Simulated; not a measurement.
# TbP, r2SCAN: a self-consistent calculation at fixed positions

Program: an electronic-structure code (development build), plane waves with its own PAW datasets. The cell is a known structure type with other elements put in, at an estimated volume. It was generated, and needn't be a real material.

## Input

Lengths are in Å, energies in eV and positions fractional. Keys for the starting density, mixing and convergence are left out.

```yaml
crystal:
  lattice:
    - [0.0, 2.906843, 2.906843]
    - [2.906843, 0.0, 2.906843]
    - [2.906843, 2.906843, 0.0]
  atoms:
    - { symbol: Tb, position: [0.0, 0.0, 0.0] }
    - { symbol: P, position: [0.5, 0.5, 0.5] }
kpoints:
  mp_grid: { grid: [5, 5, 5], shift: [0.0, 0.0, 0.0] }
magnetization:
  spin_polarized: false
scf:
  occupations: { method: fermi_dirac }
  lower_state_search: standard
hamiltonian:
  pseudopotentials: { kind: paw }
  xc: r2scan
basis:
  ecutwfc: 500
```

## Result

- Free energy: -10713.8426 eV per cell, -5356.9213 eV per atom (its zero depends on the PAW datasets)
- Energy extrapolated to zero smearing: -10713.8176 eV per cell
- Valence electrons: 24
- k-points at the start of the run: 63 (the crystal's symmetry wasn't imposed)
- Spin: not polarised

Electrons near each atom are the smooth valence density's integral over a sphere (radii in Å: Tb 1.40, P 1.39). The spheres may overlap, only waves up to 11 Å⁻¹ are summed, and the values aren't ionic charges.

| Atom | Electrons |
|---|---|
| Tb 1 | 16.69 |
| P 2 | 4.56 |

Long-wave Fourier components of the smooth valence density, as its integral over the cell times exp(-iG·r), in electrons:

| h k l | d, Å | Re | Im |
|---|---|---|---|
| 0 0 1 | 3.357 | 10.2 | 0.00 |
| 0 1 0 | 3.357 | 10.2 | 0.00 |
| 1 0 0 | 3.357 | 10.2 | 0.00 |
| 1 1 1 | 3.357 | 10.2 | 0.00 |
| 0 1 1 | 2.907 | 13.0 | 0.00 |
| 1 0 1 | 2.907 | 13.0 | 0.00 |
| 1 1 0 | 2.907 | 13.0 | 0.00 |
| 0 1 -1 | 2.055 | 8.28 | 0.00 |
| 1 0 -1 | 2.055 | 8.28 | 0.00 |
| 1 1 2 | 2.055 | 8.28 | 0.00 |
| 1 2 1 | 2.055 | 8.28 | 0.00 |
| 1 -1 0 | 2.055 | 8.28 | 0.00 |
| 2 1 1 | 2.055 | 8.28 | 0.00 |
| 0 1 2 | 1.753 | 6.37 | 0.00 |

This state isn't known to be the ground state.
